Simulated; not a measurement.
# CsHgCl3, PBE: a self-consistent calculation at fixed positions

Program: an electronic-structure code (development build), plane waves with its own PAW datasets. The cell is a known structure type with other elements put in, at an estimated volume, with no exact symmetry. It was generated, and needn't be a real material.

## Input

Lengths are in Å, energies in eV and positions fractional. Keys for the starting density, mixing and convergence are left out.

```yaml
crystal:
  lattice:
    - [5.30855812, 0.06691039, 0.01288476]
    - [0.06691039, 5.34811034, 0.00574279]
    - [0.01288476, 0.00574279, 5.24409878]
  atoms:
    - { symbol: Cs, position: [0.01554, 0.96656, 0.945271] }
    - { symbol: Hg, position: [0.508615, 0.518319, 0.521823] }
    - { symbol: Cl, position: [0.009624, 0.492238, 0.5051] }
    - { symbol: Cl, position: [0.508521, 0.983678, 0.476183] }
    - { symbol: Cl, position: [0.511873, 0.527832, 0.983931] }
kpoints:
  mp_grid: { grid: [4, 4, 4], shift: [0.0, 0.0, 0.5] }
magnetization:
  spin_polarized: false
scf:
  occupations: { method: cold, width: 0.0454 }
  lower_state_search: "off"
hamiltonian:
  pseudopotentials: { kind: paw }
  xc: pbe
basis:
  ecutwfc: 420
```

## Result

- Free energy: -22728.3205 eV per cell, -4545.6641 eV per atom (its zero depends on the PAW datasets)
- Energy extrapolated to zero smearing: -22728.3205 eV per cell
- Valence electrons: 50
- k-points at the start of the run: 32
- Spin: not polarised

Electrons near each atom are the smooth valence density's integral over a sphere (radii in Å: Cs 1.40, Hg 1.40, Cl 1.28). The spheres may overlap, only waves up to 11 Å⁻¹ are summed, and the values aren't ionic charges.

| Atom | Electrons |
|---|---|
| Cs 1 | 6.69 |
| Hg 2 | 18.49 |
| Cl 3 | 6.20 |
| Cl 4 | 6.22 |
| Cl 5 | 6.24 |

Long-wave Fourier components of the smooth valence density, as its integral over the cell times exp(-iG·r), in electrons:

| h k l | d, Å | Re | Im |
|---|---|---|---|
| 0 1 0 | 5.347 | -16.4 | 4.51 |
| 1 0 0 | 5.307 | -16.4 | 0.70 |
| 0 0 1 | 5.244 | -16.5 | 4.23 |
| 1 1 0 | 3.815 | 14.0 | -3.28 |
| 0 1 1 | 3.748 | 13.2 | -2.09 |
| 0 1 -1 | 3.740 | 14.3 | 1.58 |
| 1 0 1 | 3.739 | 13.8 | -0.97 |
| 1 0 -1 | 3.721 | 13.7 | -0.61 |
| 1 -1 0 | 3.720 | 13.9 | 1.25 |
| 1 1 1 | 3.092 | 1.59 | 5.29 |
| 1 1 -1 | 3.078 | 1.06 | -1.86 |
| 1 -1 1 | 3.037 | 1.14 | 1.26 |
| 1 -1 -1 | 3.031 | 0.65 | -5.69 |
| 0 2 0 | 2.673 | 21.5 | -1.75 |

This state isn't known to be the ground state.
